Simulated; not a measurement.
# Li3LaBi2, PBE: a self-consistent calculation at fixed positions

Program: an electronic-structure code (development build), plane waves with its own PAW datasets. The cell is strained, with displaced atoms. It was generated, and needn't be a real material.

## Input

Lengths are in Å, energies in eV and positions fractional. Keys for the starting density, mixing and convergence are left out.

```yaml
crystal:
  lattice:
    - [4.739588, -0.019915, 0.00325]
    - [-2.387041, 3.96191, -0.074833]
    - [0.005215, -0.135639, 7.32261]
  atoms:
    - { symbol: Li, position: [0.368885, 0.731628, 0.638743] }
    - { symbol: Li, position: [0.662681, 0.39038, 0.352379] }
    - { symbol: Li, position: [0.974052, 0.008708, 0.440126] }
    - { symbol: La, position: [0.988394, 0.025476, 0.018141] }
    - { symbol: Bi, position: [0.415273, 0.673647, 0.263821] }
    - { symbol: Bi, position: [0.672137, 0.320662, 0.714956] }
kpoints:
  mp_grid: { grid: [5, 5, 3], shift: [0.5, 0.5, 0.5] }
magnetization:
  spin_polarized: false
scf:
  occupations: { method: fermi_dirac, width: 0.0574 }
  lower_state_search: "off"
hamiltonian:
  pseudopotentials: { kind: paw }
  xc: pbe
basis:
  ecutwfc: 420
```

## Result

- Free energy: -31659.9913 eV per cell, -5276.6652 eV per atom (its zero depends on the PAW datasets)
- Energy extrapolated to zero smearing: -31659.9906 eV per cell
- Valence electrons: 50
- k-points at the start of the run: 38
- Spin: not polarised

Electrons near each atom are the smooth valence density's integral over a sphere (radii in Å: Li 1.40, La 1.40, Bi 1.40). The spheres may overlap, only waves up to 11 Å⁻¹ are summed, and the values aren't ionic charges.

| Atom | Electrons |
|---|---|
| Li 1 | 2.95 |
| Li 2 | 3.12 |
| Li 3 | 2.74 |
| La 4 | 8.21 |
| Bi 5 | 13.18 |
| Bi 6 | 13.03 |

Long-wave Fourier components of the smooth valence density, as its integral over the cell times exp(-iG·r), in electrons:

| h k l | d, Å | Re | Im |
|---|---|---|---|
| 0 0 1 | 7.319 | -0.94 | -2.29 |
| 1 -1 0 | 4.080 | -0.48 | 3.43 |
| 1 0 0 | 4.049 | -8.38 | 4.99 |
| 0 1 0 | 3.950 | -3.13 | -0.43 |
| 0 0 2 | 3.659 | -12.4 | -2.30 |
| 1 -1 1 | 3.594 | 19.9 | -5.32 |
| 1 0 -1 | 3.570 | 16.6 | -3.68 |
| 1 -1 -1 | 3.533 | -8.76 | 8.87 |
| 0 1 -1 | 3.531 | -8.31 | -0.25 |
| 1 0 1 | 3.516 | -3.69 | 0.81 |
| 0 1 1 | 3.423 | 18.5 | 0.09 |
| 1 -1 2 | 2.752 | 8.17 | 2.47 |
| 1 0 -2 | 2.740 | 13.6 | -2.95 |
| 0 1 -2 | 2.735 | 11.9 | -1.04 |

This state isn't known to be the ground state.
